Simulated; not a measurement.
# Ir2O4F, r2SCAN: a self-consistent calculation at fixed positions

Program: an electronic-structure code (development build), plane waves with its own PAW datasets. The cell is a crystal's, with a point defect. It was generated, and needn't be a real material.

## Input

Lengths are in Å, energies in eV and positions fractional. Keys for the starting density, mixing and convergence are left out.

```yaml
crystal:
  lattice:
    - [4.809447, 0.055955, -0.058596]
    - [0.055955, 4.674587, 0.057298]
    - [-0.041083, 0.040173, 3.294715]
  atoms:
    - { symbol: Ir, position: [0.987989, 0.018915, 0.044766] }
    - { symbol: Ir, position: [0.523806, 0.474997, 0.536209] }
    - { symbol: O, position: [0.288201, 0.294145, 0.01469] }
    - { symbol: O, position: [0.226395, 0.759113, 0.468916] }
    - { symbol: O, position: [0.695479, 0.68058, 0.995067] }
    - { symbol: O, position: [0.785062, 0.229122, 0.422652] }
    - { symbol: F, position: [0.505484, 0.026578, 0.734389] }
kpoints:
  mp_grid: { grid: [4, 4, 6], shift: [0.0, 0.5, 0.0] }
magnetization:
  spin_polarized: false
scf:
  occupations: { method: fermi_dirac }
  lower_state_search: "off"
hamiltonian:
  pseudopotentials: { kind: paw }
  xc: r2scan
basis:
  ecutwfc: 500
```

## Result

- Free energy: -26967.0597 eV per cell, -3852.4371 eV per atom (its zero depends on the PAW datasets)
- Energy extrapolated to zero smearing: -26966.9770 eV per cell
- Valence electrons: 65
- k-points at the start of the run: 48
- Spin: not polarised

Electrons near each atom are the smooth valence density's integral over a sphere (radii in Å: Ir 1.40, O 0.95, F 0.96). The spheres may overlap, only waves up to 11 Å⁻¹ are summed, and the values aren't ionic charges.

| Atom | Electrons |
|---|---|
| Ir 1 | 15.97 |
| Ir 2 | 16.59 |
| O 3 | 5.65 |
| O 4 | 5.60 |
| O 5 | 5.63 |
| O 6 | 5.91 |
| F 7 | 6.75 |

Long-wave Fourier components of the smooth valence density, as its integral over the cell times exp(-iG·r), in electrons:

| h k l | d, Å | Re | Im |
|---|---|---|---|
| 1 0 0 | 4.807 | -7.27 | 2.93 |
| 0 1 0 | 4.673 | 3.64 | -4.87 |
| 1 1 0 | 3.392 | 17.8 | -0.21 |
| 1 -1 0 | 3.311 | 15.2 | -1.48 |
| 0 0 1 | 3.293 | -0.03 | 1.66 |
| 1 0 -1 | 2.749 | 13.6 | 9.75 |
| 0 1 1 | 2.724 | 12.2 | 0.17 |
| 1 0 1 | 2.686 | 13.8 | -10.2 |
| 0 1 -1 | 2.661 | 13.2 | -0.64 |
| 2 0 0 | 2.404 | 6.68 | -1.57 |
| 1 -1 -1 | 2.377 | 12.3 | 6.14 |
| 1 1 1 | 2.363 | -13.0 | -8.40 |
| 1 1 -1 | 2.362 | -11.2 | 5.87 |
| 0 2 0 | 2.336 | 6.30 | -2.42 |

This state isn't known to be the ground state.
